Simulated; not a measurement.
# TiSr15S16, PBEsol: a self-consistent calculation at fixed positions

Program: an electronic-structure code (development build), plane waves with its own PAW datasets. The cell is a crystal's, with a point defect. It was generated, and needn't be a real material.

## Input

Lengths are in Å, energies in eV and positions fractional. Keys for the starting density, mixing and convergence are left out.

```yaml
crystal:
  lattice:
    - [-5.97644896, 5.97644896, 5.97644896]
    - [5.97644896, -5.97644896, 5.97644896]
    - [5.97644896, 5.97644896, -5.97644896]
  atoms:
    - { symbol: Ti, position: [0.0, 0.0, 0.0], spin: 2.0 }
    - { symbol: Sr, position: [0.0, 0.25, 0.75] }
    - { symbol: Sr, position: [0.0, 0.5, 0.5] }
    - { symbol: Sr, position: [0.0, 0.75, 0.25] }
    - { symbol: Sr, position: [0.25, 0.0, 0.75] }
    - { symbol: Sr, position: [0.25, 0.25, 0.5] }
    - { symbol: Sr, position: [0.25, 0.5, 0.25] }
    - { symbol: Sr, position: [0.25, 0.75, 0.0] }
    - { symbol: Sr, position: [0.5, 0.0, 0.5] }
    - { symbol: Sr, position: [0.5, 0.25, 0.25] }
    - { symbol: Sr, position: [0.5, 0.5, 0.0] }
    - { symbol: Sr, position: [0.5, 0.75, 0.75] }
    - { symbol: Sr, position: [0.75, 0.0, 0.25] }
    - { symbol: Sr, position: [0.75, 0.25, 0.0] }
    - { symbol: Sr, position: [0.75, 0.5, 0.75] }
    - { symbol: Sr, position: [0.75, 0.75, 0.5] }
    - { symbol: S, position: [0.5, 0.5, 0.5] }
    - { symbol: S, position: [0.5, 0.75, 0.25] }
    - { symbol: S, position: [0.5, 0.0, 0.0] }
    - { symbol: S, position: [0.5, 0.25, 0.75] }
    - { symbol: S, position: [0.75, 0.5, 0.25] }
    - { symbol: S, position: [0.744986786, 0.744986786, 0.0] }
    - { symbol: S, position: [0.744986786, 0.0, 0.744986786] }
    - { symbol: S, position: [0.75, 0.25, 0.5] }
    - { symbol: S, position: [0.0, 0.5, 0.0] }
    - { symbol: S, position: [0.0, 0.744986786, 0.744986786] }
    - { symbol: S, position: [0.0, 0.0, 0.5] }
    - { symbol: S, position: [0.0, 0.255013214, 0.255013214] }
    - { symbol: S, position: [0.25, 0.5, 0.75] }
    - { symbol: S, position: [0.25, 0.75, 0.5] }
    - { symbol: S, position: [0.255013214, 0.0, 0.255013214] }
    - { symbol: S, position: [0.255013214, 0.255013214, 0.0] }
kpoints:
  mp_grid: { grid: [2, 2, 2], shift: [0.0, 0.0, 0.0] }
magnetization:
  spin_polarized: true
scf:
  occupations: { method: fermi_dirac, width: 0.0219 }
hamiltonian:
  pseudopotentials: { kind: paw }
  xc: pbesol
basis:
  ecutwfc: 420
```

## Result

- Free energy: -69081.4031 eV per cell, -2158.7938 eV per atom (its zero depends on the PAW datasets)
- Energy extrapolated to zero smearing: -69081.4025 eV per cell
- Valence electrons: 258
- k-points at the start of the run: 8 (the crystal's symmetry wasn't imposed)
- Spin: collinear

Electrons near each atom are the smooth valence density's integral over a sphere (radii in Å: Ti 1.40, Sr 1.40, S 1.32). The spheres may overlap, only waves up to 11 Å⁻¹ are summed, and the values aren't ionic charges. The spin moments are the program's own, from other spheres that don't overlap.

| Atom | Electrons | Spin moment, μB |
|---|---|---|
| Ti 1 | 10.31 | 1.67 |
| Sr 2 | 8.05 | 0.00 |
| Sr 3 | 8.06 | 0.00 |
| Sr 4 | 8.05 | 0.00 |
| Sr 5 | 8.05 | 0.00 |
| Sr 6 | 8.05 | 0.00 |
| Sr 7 | 8.05 | 0.00 |
| Sr 8 | 8.05 | 0.00 |
| Sr 9 | 8.06 | 0.00 |
| Sr 10 | 8.05 | 0.00 |
| Sr 11 | 8.06 | 0.00 |
| Sr 12 | 8.05 | 0.00 |
| Sr 13 | 8.05 | 0.00 |
| Sr 14 | 8.05 | 0.00 |
| Sr 15 | 8.05 | 0.00 |
| Sr 16 | 8.05 | 0.00 |
| S 17 | 5.35 | 0.00 |
| S 18 | 5.35 | 0.00 |
| S 19 | 5.35 | 0.00 |
| S 20 | 5.35 | 0.00 |
| S 21 | 5.35 | 0.00 |
| S 22 | 5.31 | -0.01 |
| S 23 | 5.31 | -0.01 |
| S 24 | 5.35 | 0.00 |
| S 25 | 5.35 | 0.00 |
| S 26 | 5.31 | -0.01 |
| S 27 | 5.35 | 0.00 |
| S 28 | 5.31 | -0.01 |
| S 29 | 5.35 | 0.00 |
| S 30 | 5.35 | 0.00 |
| S 31 | 5.31 | -0.01 |
| S 32 | 5.31 | -0.01 |

Long-wave Fourier components of the smooth valence density, as its integral over the cell times exp(-iG·r), in electrons:

| h k l | d, Å | Re | Im |
|---|---|---|---|
| 0 0 1 | 8.452 | 1.50 | 0.00 |
| 0 1 0 | 8.452 | 1.51 | 0.00 |
| 0 1 -1 | 8.452 | 1.51 | 0.00 |
| 1 0 0 | 8.452 | 1.50 | 0.00 |
| 1 0 -1 | 8.452 | 1.50 | 0.00 |
| 1 -1 0 | 8.452 | 1.51 | 0.00 |
| 1 1 -1 | 5.976 | 2.35 | 0.00 |
| 1 -1 1 | 5.976 | 2.35 | 0.00 |
| 1 -1 -1 | 5.976 | 2.35 | 0.00 |
| 0 1 1 | 4.880 | 1.94 | 0.00 |
| 0 1 -2 | 4.880 | 1.94 | 0.00 |
| 0 2 -1 | 4.880 | 1.96 | 0.00 |
| 1 0 1 | 4.880 | 1.92 | 0.00 |
| 1 0 -2 | 4.880 | 1.92 | 0.00 |

This state isn't known to be the ground state.
